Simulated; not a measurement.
# Y2Ge2K2S8, revPBE: a self-consistent calculation at fixed positions

Program: an electronic-structure code (development build), plane waves with its own PAW datasets. The cell is strained, with displaced atoms. It was generated, and needn't be a real material.

## Input

Lengths are in Å, energies in eV and positions fractional. Keys for the starting density, mixing and convergence are left out.

```yaml
crystal:
  lattice:
    - [6.167139, -0.053436, 0.021435]
    - [-0.055207, 6.35046, 0.178658]
    - [-2.535553, 0.242461, 8.152629]
  atoms:
    - { symbol: "Y", position: [0.231926, 0.478707, 0.553901] }
    - { symbol: "Y", position: [0.771008, 0.980374, 0.447791] }
    - { symbol: Ge, position: [0.777371, 0.516706, 0.679728] }
    - { symbol: Ge, position: [0.220378, 0.010886, 0.321658] }
    - { symbol: K, position: [0.265209, 0.503227, 0.057542] }
    - { symbol: K, position: [0.736802, 0.000127, 0.932662] }
    - { symbol: S, position: [0.576305, 0.51666, 0.840661] }
    - { symbol: S, position: [0.423475, 0.018503, 0.167514] }
    - { symbol: S, position: [0.031195, 0.758702, 0.71589] }
    - { symbol: S, position: [0.976366, 0.258384, 0.278105] }
    - { symbol: S, position: [0.979989, 0.238714, 0.705273] }
    - { symbol: S, position: [0.011248, 0.742084, 0.300853] }
    - { symbol: S, position: [0.56704, 0.582624, 0.422759] }
    - { symbol: S, position: [0.432973, 0.076127, 0.572349] }
kpoints:
  mp_grid: { grid: [3, 3, 3], shift: [0.0, 0.5, 0.5] }
magnetization:
  spin_polarized: false
scf:
  occupations: { method: fermi_dirac }
  lower_state_search: "off"
hamiltonian:
  pseudopotentials: { kind: paw }
  xc: revpbe
basis:
  ecutwfc: 420
```

## Result

- Free energy: -26639.3144 eV per cell, -1902.8082 eV per atom (its zero depends on the PAW datasets)
- Energy extrapolated to zero smearing: -26639.3144 eV per cell
- Valence electrons: 116
- k-points at the start of the run: 14
- Spin: not polarised

Electrons near each atom are the smooth valence density's integral over a sphere (radii in Å: Y 1.40, Ge 1.40, K 1.40, S 1.32). The spheres may overlap, only waves up to 11 Å⁻¹ are summed, and the values aren't ionic charges.

| Atom | Electrons |
|---|---|
| Y 1 | 8.91 |
| Y 2 | 8.92 |
| Ge 3 | 13.78 |
| Ge 4 | 13.89 |
| K 5 | 7.83 |
| K 6 | 7.84 |
| S 7 | 5.50 |
| S 8 | 5.56 |
| S 9 | 5.53 |
| S 10 | 5.53 |
| S 11 | 5.53 |
| S 12 | 5.58 |
| S 13 | 5.47 |
| S 14 | 5.48 |

Long-wave Fourier components of the smooth valence density, as the integral over the cell of the density times exp(-iG·r), in electrons:

| h k l | d, Å | Re | Im |
|---|---|---|---|
| 0 0 1 | 8.152 | -23.9 | 0.33 |
| 0 1 0 | 6.343 | 0.28 | 0.62 |
| 1 0 0 | 5.895 | 6.90 | 0.06 |
| 1 0 -1 | 5.624 | 16.8 | 0.04 |
| 0 1 1 | 5.145 | -0.96 | -25.0 |
| 0 1 -1 | 4.877 | -0.39 | 23.6 |
| 1 -1 0 | 4.319 | 3.86 | -1.60 |
| 1 1 0 | 4.317 | -3.08 | -1.69 |
| 1 -1 -1 | 4.290 | -4.08 | 9.35 |
| 1 0 1 | 4.225 | -26.7 | 0.01 |
| 1 1 -1 | 4.130 | 5.20 | 8.85 |
| 0 0 2 | 4.076 | -6.87 | 0.88 |
| 1 0 -2 | 3.936 | -10.0 | -0.48 |
| 1 1 1 | 3.563 | 1.58 | 7.32 |

This state isn't known to be the ground state.
